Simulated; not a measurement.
# N4H8RhCl2, PBE: a self-consistent calculation at fixed positions

Program: an electronic-structure code (development build), plane waves with its own PAW datasets. The cell is a known structure type with other elements put in, then strained and with its atoms displaced. It was generated, and needn't be a real material.

## Input

Lengths are in Å, energies in eV and positions fractional. Keys for the starting density, mixing and convergence are left out.

```yaml
crystal:
  lattice:
    - [4.486523, 3.984029, -0.015263]
    - [4.480976, -3.977741, -0.015817]
    - [1.146396, 0.000508, -4.060065]
  atoms:
    - { symbol: "N", position: [0.251, 0.840154, 0.637376] }
    - { symbol: "N", position: [0.152984, 0.751015, 0.379641] }
    - { symbol: "N", position: [0.749971, 0.141368, 0.372325] }
    - { symbol: "N", position: [0.858363, 0.274458, 0.607546] }
    - { symbol: H, position: [0.325696, 0.992136, 0.471972] }
    - { symbol: H, position: [0.99304, 0.663616, 0.53629] }
    - { symbol: H, position: [0.646249, 0.017086, 0.519228] }
    - { symbol: H, position: [0.997988, 0.317299, 0.460645] }
    - { symbol: Rh, position: [0.00952, 0.0051, 0.980116] }
    - { symbol: Cl, position: [0.28531, 0.302093, 0.005831] }
    - { symbol: Cl, position: [0.726942, 0.712798, 0.012273] }
    - { symbol: H, position: [0.347661, 0.746044, 0.693077] }
    - { symbol: H, position: [0.248878, 0.638774, 0.298978] }
    - { symbol: H, position: [0.621643, 0.290216, 0.292685] }
    - { symbol: H, position: [0.748953, 0.346007, 0.688963] }
kpoints:
  mp_grid: { grid: [3, 3, 5], shift: [0.5, 0.5, 0.0] }
magnetization:
  spin_polarized: false
scf:
  occupations: { method: fermi_dirac }
  lower_state_search: "off"
hamiltonian:
  pseudopotentials: { kind: paw }
  xc: pbe
basis:
  ecutwfc: 420
```

## Result

- Free energy: -10222.6297 eV per cell, -681.5086 eV per atom (its zero depends on the PAW datasets)
- Energy extrapolated to zero smearing: -10222.5679 eV per cell
- Valence electrons: 59
- k-points at the start of the run: 23
- Spin: not polarised

Electrons near each atom are the smooth valence density's integral over a sphere (radii in Å: N 1.02, H 0.66, Rh 1.40, Cl 1.28). The spheres may overlap, only waves up to 11 Å⁻¹ are summed, and the values aren't ionic charges.

| Atom | Electrons |
|---|---|
| N 1 | 5.51 |
| N 2 | 5.33 |
| N 3 | 5.08 |
| N 4 | 5.50 |
| H 5 | 0.81 |
| H 6 | 0.74 |
| H 7 | 0.91 |
| H 8 | 1.06 |
| Rh 9 | 16.11 |
| Cl 10 | 6.21 |
| Cl 11 | 6.21 |
| H 12 | 1.50 |
| H 13 | 1.20 |
| H 14 | 0.75 |
| H 15 | 1.49 |

Long-wave Fourier components of the smooth valence density, as its integral over the cell times exp(-iG·r), in electrons:

| h k l | d, Å | Re | Im |
|---|---|---|---|
| 1 0 0 | 5.853 | 17.8 | -1.10 |
| 0 1 0 | 5.845 | 15.8 | -0.07 |
| 1 1 0 | 4.311 | 17.9 | -0.88 |
| 0 0 1 | 4.056 | 7.78 | 0.92 |
| 1 -1 0 | 3.981 | 5.91 | -0.41 |
| 1 0 1 | 3.670 | 8.24 | 0.83 |
| 0 1 1 | 3.668 | 7.02 | 1.19 |
| 1 1 1 | 3.468 | 4.00 | 1.70 |
| 1 0 -1 | 3.076 | 4.80 | -2.26 |
| 0 1 -1 | 3.075 | 6.02 | -1.22 |
| 2 0 0 | 2.927 | -5.01 | -0.59 |
| 0 2 0 | 2.923 | -4.69 | 0.80 |
| 1 -1 -1 | 2.841 | 25.2 | -0.86 |
| 1 -1 1 | 2.841 | 26.0 | 0.13 |

This state isn't known to be the ground state.
